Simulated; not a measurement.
# Se4As4Nd4, r2SCAN: a self-consistent calculation at fixed positions

Program: an electronic-structure code (development build), plane waves with its own PAW datasets. The cell is strained, with displaced atoms. It was generated, and needn't be a real material.

## Input

Lengths are in Å, energies in eV and positions fractional. Keys for the starting density, mixing and convergence are left out.

```yaml
crystal:
  lattice:
    - [4.045937, -0.099018, -0.014262]
    - [-0.09903, 4.006826, 0.076558]
    - [-0.062357, 0.33468, 17.608562]
  atoms:
    - { symbol: Se, position: [0.303939, 0.769442, 0.188091] }
    - { symbol: Se, position: [0.220836, 0.765859, 0.701871] }
    - { symbol: Se, position: [0.758409, 0.229493, 0.815405] }
    - { symbol: Se, position: [0.815324, 0.241662, 0.332697] }
    - { symbol: As, position: [0.205001, 0.259269, 0.018549] }
    - { symbol: As, position: [0.282607, 0.165805, 0.497398] }
    - { symbol: As, position: [0.747581, 0.793108, 0.006788] }
    - { symbol: As, position: [0.792324, 0.738, 0.502215] }
    - { symbol: Nd, position: [0.252985, 0.727215, 0.359139] }
    - { symbol: Nd, position: [0.211748, 0.812747, 0.853259] }
    - { symbol: Nd, position: [0.758935, 0.268187, 0.645161] }
    - { symbol: Nd, position: [0.680449, 0.283228, 0.123672] }
kpoints:
  mp_grid: { grid: [5, 5, 1], shift: [0.0, 0.5, 0.0] }
magnetization:
  spin_polarized: false
scf:
  occupations: { method: fermi_dirac }
  lower_state_search: standard
hamiltonian:
  pseudopotentials: { kind: paw }
  xc: r2scan
basis:
  ecutwfc: 500
```

## Result

- Free energy: -70757.5959 eV per cell, -5896.4663 eV per atom (its zero depends on the PAW datasets)
- Energy extrapolated to zero smearing: -70756.9058 eV per cell
- Valence electrons: 180
- k-points at the start of the run: 13
- Spin: not polarised

Electrons near each atom are the smooth valence density's integral over a sphere (radii in Å: Se 1.40, As 1.40, Nd 1.40). The spheres may overlap, only waves up to 11 Å⁻¹ are summed, and the values aren't ionic charges.

| Atom | Electrons |
|---|---|
| Se 1 | 15.16 |
| Se 2 | 15.24 |
| Se 3 | 15.28 |
| Se 4 | 15.21 |
| As 5 | 14.12 |
| As 6 | 13.98 |
| As 7 | 14.05 |
| As 8 | 14.00 |
| Nd 9 | 11.57 |
| Nd 10 | 11.60 |
| Nd 11 | 11.47 |
| Nd 12 | 11.67 |

Long-wave Fourier components of the smooth valence density, as its integral over the cell times exp(-iG·r), in electrons:

| h k l | d, Å | Re | Im |
|---|---|---|---|
| 0 0 1 | 17.599 | 0.63 | 0.36 |
| 0 0 2 | 8.799 | 6.11 | 0.18 |
| 0 0 3 | 5.866 | 0.07 | -18.9 |
| 0 0 4 | 4.400 | 10.4 | -10.9 |
| 1 0 0 | 4.042 | 6.40 | -0.41 |
| 0 1 0 | 4.001 | 12.0 | 0.61 |
| 1 0 -1 | 3.945 | -0.60 | -6.88 |
| 1 0 1 | 3.935 | -6.97 | 6.68 |
| 0 1 1 | 3.934 | 0.11 | 3.60 |
| 0 1 -1 | 3.870 | 0.06 | -5.65 |
| 0 1 2 | 3.695 | 6.42 | -0.09 |
| 1 0 -2 | 3.681 | 4.88 | -3.67 |
| 1 0 2 | 3.665 | -2.95 | 16.8 |
| 0 1 -2 | 3.591 | -0.24 | -9.03 |

This state isn't known to be the ground state.
